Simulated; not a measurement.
# LiCs2F6Ga, revPBE with spin-orbit coupling: a self-consistent calculation at fixed positions

Program: an electronic-structure code (development build), plane waves with its own PAW datasets. The cell is strained, with displaced atoms. It was generated, and needn't be a real material.

## Input

Lengths are in Å, energies in eV and positions fractional. Keys for the starting density, mixing and convergence are left out.

```yaml
crystal:
  lattice:
    - [3.16767, 5.472575, 0.170191]
    - [-2.973519, 5.360483, 0.00198]
    - [0.136905, 0.080903, 4.908518]
  atoms:
    - { symbol: Li, position: [0.987211, 0.017563, 0.510654] }
    - { symbol: Cs, position: [0.332269, 0.329737, 0.257306] }
    - { symbol: Cs, position: [0.653872, 0.683956, 0.731449] }
    - { symbol: F, position: [0.129957, 0.138079, 0.760859] }
    - { symbol: F, position: [0.733101, 0.125206, 0.765443] }
    - { symbol: F, position: [0.133906, 0.726861, 0.75097] }
    - { symbol: F, position: [0.273059, 0.868007, 0.231791] }
    - { symbol: F, position: [0.856883, 0.858778, 0.237025] }
    - { symbol: F, position: [0.862345, 0.280087, 0.238222] }
    - { symbol: Ga, position: [0.009183, 0.01029, 0.99494] }
kpoints:
  mp_grid: { grid: [4, 4, 4], shift: [0.0, 0.0, 0.0] }
magnetization:
  noncollinear: true
  spin_orbit: true
scf:
  occupations: { method: fermi_dirac }
hamiltonian:
  pseudopotentials: { kind: paw_fr }
  xc: revpbe
basis:
  ecutwfc: 420
```

## Result

- Free energy: -20225.6823 eV per cell, -2022.5682 eV per atom (its zero depends on the PAW datasets)
- Energy extrapolated to zero smearing: -20225.6823 eV per cell
- Valence electrons: 76
- k-points at the start of the run: 36
- Spin: spinor wavefunctions, with every site's spin moment under 0.01 μB

Electrons near each atom are the smooth valence density's integral over a sphere (radii in Å: Li 1.40, Cs 1.40, F 0.96, Ga 1.40). The spheres may overlap, only waves up to 11 Å⁻¹ are summed, and the values aren't ionic charges.

| Atom | Electrons |
|---|---|
| Li 1 | 4.30 |
| Cs 2 | 6.72 |
| Cs 3 | 6.72 |
| F 4 | 6.81 |
| F 5 | 6.76 |
| F 6 | 6.75 |
| F 7 | 6.75 |
| F 8 | 6.72 |
| F 9 | 6.77 |
| Ga 10 | 13.75 |

Long-wave Fourier components of the smooth valence density, as its integral over the cell times exp(-iG·r), in electrons:

| h k l | d, Å | Re | Im |
|---|---|---|---|
| 1 0 0 | 5.416 | 22.6 | -0.20 |
| 1 1 0 | 5.412 | 21.5 | -1.53 |
| 0 1 0 | 5.257 | 23.3 | -0.35 |
| 0 0 1 | 4.901 | 10.4 | 0.48 |
| 1 0 1 | 3.755 | 7.88 | 0.19 |
| 1 1 1 | 3.690 | 9.41 | 0.01 |
| 0 1 -1 | 3.643 | 10.7 | -2.22 |
| 1 1 -1 | 3.578 | 8.62 | -2.40 |
| 0 1 1 | 3.530 | 8.06 | 0.37 |
| 1 0 -1 | 3.525 | 9.20 | -1.51 |
| 2 1 0 | 3.158 | 9.61 | -1.95 |
| 1 -1 0 | 3.066 | 9.78 | 1.36 |
| 1 2 0 | 3.063 | 8.80 | -2.22 |
| 2 1 1 | 2.724 | 4.60 | -0.73 |

This state isn't known to be the ground state.
